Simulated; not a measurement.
# NbKO3, B3LYP: a self-consistent calculation at fixed positions

Program: an electronic-structure code (development build), plane waves with its own PAW datasets. The cell matches entry 2310011 of the Crystallography Open Database, at 0.991 times its volume per atom.

## Input

Lengths are in Å, energies in eV and positions fractional. Keys for the starting density, mixing and convergence are left out.

```yaml
crystal:
  lattice:
    - [-2.839469, 0.0, 2.850932]
    - [0.0, -3.95841, 0.0]
    - [2.839469, 0.0, 2.850932]
  atoms:
    - { symbol: Nb, position: [0.0, 0.0, 0.0], spin: 1.0 }
    - { symbol: K, position: [0.517, 0.5, 0.517], spin: 0.0 }
    - { symbol: O, position: [0.021, 0.5, 0.021], spin: 0.0 }
    - { symbol: O, position: [0.031, 0.0, 0.539], spin: 0.0 }
    - { symbol: O, position: [0.539, 0.0, 0.031], spin: 0.0 }
kpoints:
  mp_grid: { grid: [3, 3, 3], shift: [0, 0, 0] }
magnetization:
  spin_polarized: true
scf:
  occupations: { method: fermi_dirac }
hamiltonian:
  pseudopotentials: { kind: paw }
  xc: b3lyp
basis:
  ecutwfc: 420
```

## Result

The hybrid ran on the mesh above. Its free energy and density were then corrected to a 5×5×5 mesh, by adding the change that a BLYP run showed between the two meshes.

- Free energy: -7821.6171 eV per cell, -1564.3234 eV per atom (its zero depends on the PAW datasets)
- Valence electrons: 40
- k-points at the start of the run: 8
- Spin: collinear, with every site's spin moment under 0.01 μB

Electrons near each atom are the smooth valence density's integral over a sphere (radii in Å: Nb 1.40, K 1.40, O 0.95). The spheres may overlap, only waves up to 11 Å⁻¹ are summed, and the values aren't ionic charges.

| Atom | Electrons |
|---|---|
| Nb 1 | 12.07 |
| K 2 | 7.93 |
| O 3 | 5.82 |
| O 4 | 5.82 |
| O 5 | 5.82 |

Long-wave Fourier components of the smooth valence density, as its integral over the cell times exp(-iG·r), in electrons:

| h k l | d, Å | Re | Im |
|---|---|---|---|
| 0 0 1 | 4.024 | 7.44 | 0.28 |
| 1 0 0 | 4.024 | 7.44 | 0.28 |
| 0 1 0 | 3.958 | 7.28 | 0.00 |
| 1 0 1 | 2.851 | 7.22 | 1.66 |
| 1 0 -1 | 2.840 | 6.59 | 0.00 |
| 0 1 1 | 2.822 | 6.58 | 0.33 |
| 0 1 -1 | 2.822 | 6.58 | -0.33 |
| 1 1 0 | 2.822 | 6.58 | 0.33 |
| 1 -1 0 | 2.822 | 6.58 | 0.33 |
| 1 1 1 | 2.313 | -9.06 | 4.93 |
| 1 -1 1 | 2.313 | -9.06 | 4.93 |
| 1 1 -1 | 2.307 | -9.96 | 0.00 |
| 1 -1 -1 | 2.307 | -9.96 | 0.00 |
| 0 0 2 | 2.012 | 15.3 | -4.12 |

This state isn't known to be the ground state.
